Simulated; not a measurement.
# O4In2Ga2, PBE: a self-consistent calculation at fixed positions

Program: an electronic-structure code (development build), plane waves with its own PAW datasets. The cell is a known structure type with other elements put in, then strained and with its atoms displaced. It was generated, and needn't be a real material.

## Input

Lengths are in Å, energies in eV and positions fractional. Keys for the starting density, mixing and convergence are left out.

```yaml
crystal:
  lattice:
    - [3.179339, -0.022019, -0.007083]
    - [-1.608739, 2.726046, 0.020511]
    - [-0.028908, 0.079975, 12.668707]
  atoms:
    - { symbol: O, position: [0.319819, 0.6539, 0.080396] }
    - { symbol: O, position: [0.648488, 0.355049, 0.578738] }
    - { symbol: O, position: [0.368686, 0.676458, 0.427223] }
    - { symbol: O, position: [0.642482, 0.326218, 0.915248] }
    - { symbol: In, position: [0.315923, 0.667707, 0.241447] }
    - { symbol: In, position: [0.681868, 0.333434, 0.748794] }
    - { symbol: Ga, position: [0.998364, 0.027672, 0.001079] }
    - { symbol: Ga, position: [0.048219, 0.010241, 0.505679] }
kpoints:
  mp_grid: { grid: [7, 7, 2], shift: [0.5, 0.0, 0.5] }
magnetization:
  spin_polarized: false
scf:
  occupations: { method: fermi_dirac }
  lower_state_search: "off"
hamiltonian:
  pseudopotentials: { kind: paw }
  xc: pbe
basis:
  ecutwfc: 420
```

## Result

- Free energy: -21031.7729 eV per cell, -2628.9716 eV per atom (its zero depends on the PAW datasets)
- Energy extrapolated to zero smearing: -21031.7624 eV per cell
- Valence electrons: 76
- k-points at the start of the run: 49
- Spin: not polarised

Electrons near each atom are the smooth valence density's integral over a sphere (radii in Å: O 0.95, In 1.40, Ga 1.40). The spheres may overlap, only waves up to 11 Å⁻¹ are summed, and the values aren't ionic charges.

| Atom | Electrons |
|---|---|
| O 1 | 5.73 |
| O 2 | 5.73 |
| O 3 | 5.66 |
| O 4 | 5.68 |
| In 5 | 11.52 |
| In 6 | 11.55 |
| Ga 7 | 12.32 |
| Ga 8 | 12.61 |

Long-wave Fourier components of the smooth valence density, as its integral over the cell times exp(-iG·r), in electrons:

| h k l | d, Å | Re | Im |
|---|---|---|---|
| 0 0 1 | 12.668 | 0.31 | 0.72 |
| 0 0 2 | 6.334 | 13.2 | -2.38 |
| 0 0 3 | 4.223 | -2.59 | 0.86 |
| 0 0 4 | 3.167 | 26.7 | 0.39 |
| 1 -1 0 | 2.760 | 2.11 | -0.87 |
| 1 0 0 | 2.727 | 1.30 | -2.72 |
| 0 1 0 | 2.715 | 1.34 | -1.82 |
| 1 -1 -1 | 2.703 | -19.4 | 3.17 |
| 1 -1 1 | 2.691 | 17.2 | 4.42 |
| 1 0 1 | 2.667 | -17.3 | 1.25 |
| 1 0 -1 | 2.664 | 19.7 | 1.77 |
| 0 1 1 | 2.661 | 18.2 | -1.19 |
| 0 1 -1 | 2.648 | -18.2 | -1.14 |
| 1 -1 -2 | 2.540 | 19.9 | 0.05 |

This state isn't known to be the ground state.
